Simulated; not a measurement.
# In3Dy3Pt3, r2SCAN: a self-consistent calculation at fixed positions

Program: an electronic-structure code (development build), plane waves with its own PAW datasets. The cell is strained, with displaced atoms. It was generated, and needn't be a real material.

## Input

Lengths are in Å, energies in eV and positions fractional. Keys for the starting density, mixing and convergence are left out.

```yaml
crystal:
  lattice:
    - [3.809605, 6.701318, -0.06359]
    - [-4.008045, 6.815888, -0.050402]
    - [-0.006698, -0.033428, 3.962379]
  atoms:
    - { symbol: In, position: [0.20244, 0.798067, 0.997996] }
    - { symbol: In, position: [0.750941, 0.965302, 0.00835] }
    - { symbol: In, position: [0.993288, 0.227238, 0.958747] }
    - { symbol: Dy, position: [0.602058, 0.423078, 0.51474], spin: 5.0 }
    - { symbol: Dy, position: [0.399161, 0.010666, 0.412839], spin: 5.0 }
    - { symbol: Dy, position: [0.998846, 0.601121, 0.540229], spin: 5.0 }
    - { symbol: Pt, position: [0.337679, 0.334666, 0.984589] }
    - { symbol: Pt, position: [0.68276, 0.680832, 0.023872] }
    - { symbol: Pt, position: [0.012256, 0.997971, 0.452967] }
kpoints:
  mp_grid: { grid: [3, 3, 5], shift: [0.5, 0.0, 0.5] }
magnetization:
  spin_polarized: true
scf:
  occupations: { method: fermi_dirac }
hamiltonian:
  pseudopotentials: { kind: paw }
  xc: r2scan
basis:
  ecutwfc: 500
```

## Result

- Free energy: -86307.9808 eV per cell, -9589.7756 eV per atom (its zero depends on the PAW datasets)
- Energy extrapolated to zero smearing: -86307.8079 eV per cell
- Valence electrons: 153
- k-points at the start of the run: 23
- Spin: collinear
- Total spin moment of the cell: about 14.5 μB

Electrons near each atom are the smooth valence density's integral over a sphere (radii in Å: In 1.40, Dy 1.40, Pt 1.40). The spheres may overlap, only waves up to 11 Å⁻¹ are summed, and the values aren't ionic charges. The spin moments are the program's own, from other spheres that don't overlap.

| Atom | Electrons | Spin moment, μB |
|---|---|---|
| In 1 | 11.78 | 0.00 |
| In 2 | 11.64 | 0.00 |
| In 3 | 11.63 | 0.00 |
| Dy 4 | 17.70 | 4.66 |
| Dy 5 | 17.78 | 4.76 |
| Dy 6 | 17.76 | 4.76 |
| Pt 7 | 16.94 | -0.03 |
| Pt 8 | 17.08 | -0.01 |
| Pt 9 | 17.34 | 0.01 |

Long-wave Fourier components of the smooth valence density, as the integral over the cell of the density times exp(-iG·r), in electrons:

| h k l | d, Å | Re | Im |
|---|---|---|---|
| 0 1 0 | 6.853 | 5.04 | 4.12 |
| 1 1 0 | 6.756 | -2.78 | -0.96 |
| 1 0 0 | 6.681 | 5.05 | 0.94 |
| 0 0 1 | 3.962 | -0.35 | -5.29 |
| 1 2 0 | 3.953 | 7.24 | -16.7 |
| 1 -1 0 | 3.908 | 18.6 | -20.3 |
| 2 1 0 | 3.853 | 17.9 | 6.61 |
| 1 1 -1 | 3.443 | -4.35 | 1.02 |
| 0 1 -1 | 3.438 | -3.03 | 15.9 |
| 0 2 0 | 3.426 | 16.3 | 4.01 |
| 1 0 -1 | 3.425 | -3.13 | -6.03 |
| 0 1 1 | 3.422 | 2.89 | -13.1 |
| 1 1 1 | 3.393 | -15.7 | 5.35 |
| 1 0 1 | 3.390 | -7.37 | 7.78 |

This state isn't known to be the ground state. An open f shell has many self-consistent states, and a run often ends in a higher one.
